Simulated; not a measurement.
# CoBr2, a composed functional: a self-consistent calculation at fixed positions

Program: an electronic-structure code (development build), plane waves with its own PAW datasets. The cell is a known structure type with other elements put in, at an estimated volume. It was generated, and needn't be a real material.

## Input

Lengths are in Å, energies in eV and positions fractional. Keys for the starting density, mixing and convergence are left out.

```yaml
crystal:
  lattice:
    - [3.88849, 0.0, 0.0]
    - [-1.944245, 3.367532, 0.0]
    - [0.0, -2.245018, 6.193144]
  atoms:
    - { symbol: Co, position: [0.0, 0.0, 0.0] }
    - { symbol: Br, position: [0.25, 0.5, 0.75] }
    - { symbol: Br, position: [0.75, 0.5, 0.25] }
kpoints:
  mp_grid: { grid: [5, 6, 3], shift: [0.5, 0.0, 0.0] }
magnetization:
  spin_polarized: false
scf:
  occupations: { method: fermi_dirac }
  lower_state_search: "off"
hamiltonian:
  pseudopotentials: { kind: paw }
  xc:
    exchange: { pbe: { weight: 1.0, kappa: 1.023, mu: 0.1788 } }
    correlation: { pbe: { weight: 1.0, beta: 0.0504 } }
basis:
  ecutwfc: 420
```

## Result

- Free energy: -10651.2779 eV per cell, -3550.4260 eV per atom (its zero depends on the PAW datasets)
- Energy extrapolated to zero smearing: -10651.1722 eV per cell
- Valence electrons: 31
- k-points at the start of the run: 46
- Spin: not polarised

Electrons near each atom are the smooth valence density's integral over a sphere (radii in Å: Co 1.39, Br 1.40). The spheres may overlap, only waves up to 11 Å⁻¹ are summed, and the values aren't ionic charges.

| Atom | Electrons |
|---|---|
| Co 1 | 15.96 |
| Br 2 | 5.97 |
| Br 3 | 5.97 |

Long-wave Fourier components of the smooth valence density, as the integral over the cell of the density times exp(-iG·r), in electrons:

| h k l | d, Å | Re | Im |
|---|---|---|---|
| 0 0 1 | 6.193 | 15.6 | 0.00 |
| 0 1 -1 | 3.313 | 13.1 | 0.00 |
| 1 0 0 | 3.313 | 13.1 | 0.00 |
| 1 -1 0 | 3.313 | 13.1 | 0.00 |
| 0 1 0 | 3.166 | 6.64 | 0.00 |
| 1 0 -1 | 3.166 | 6.64 | 0.00 |
| 1 -1 1 | 3.166 | 6.64 | 0.00 |
| 0 0 2 | 3.097 | 6.76 | 0.00 |
| 0 1 -2 | 2.726 | 16.5 | 0.00 |
| 1 0 1 | 2.726 | 16.5 | 0.00 |
| 1 -1 -1 | 2.726 | 16.5 | 0.00 |
| 0 1 1 | 2.495 | 11.3 | 0.00 |
| 1 0 -2 | 2.495 | 11.3 | 0.00 |
| 1 -1 2 | 2.495 | 11.3 | 0.00 |

This state isn't known to be the ground state. Spin polarisation was switched off, and a magnetic state may lie much lower.
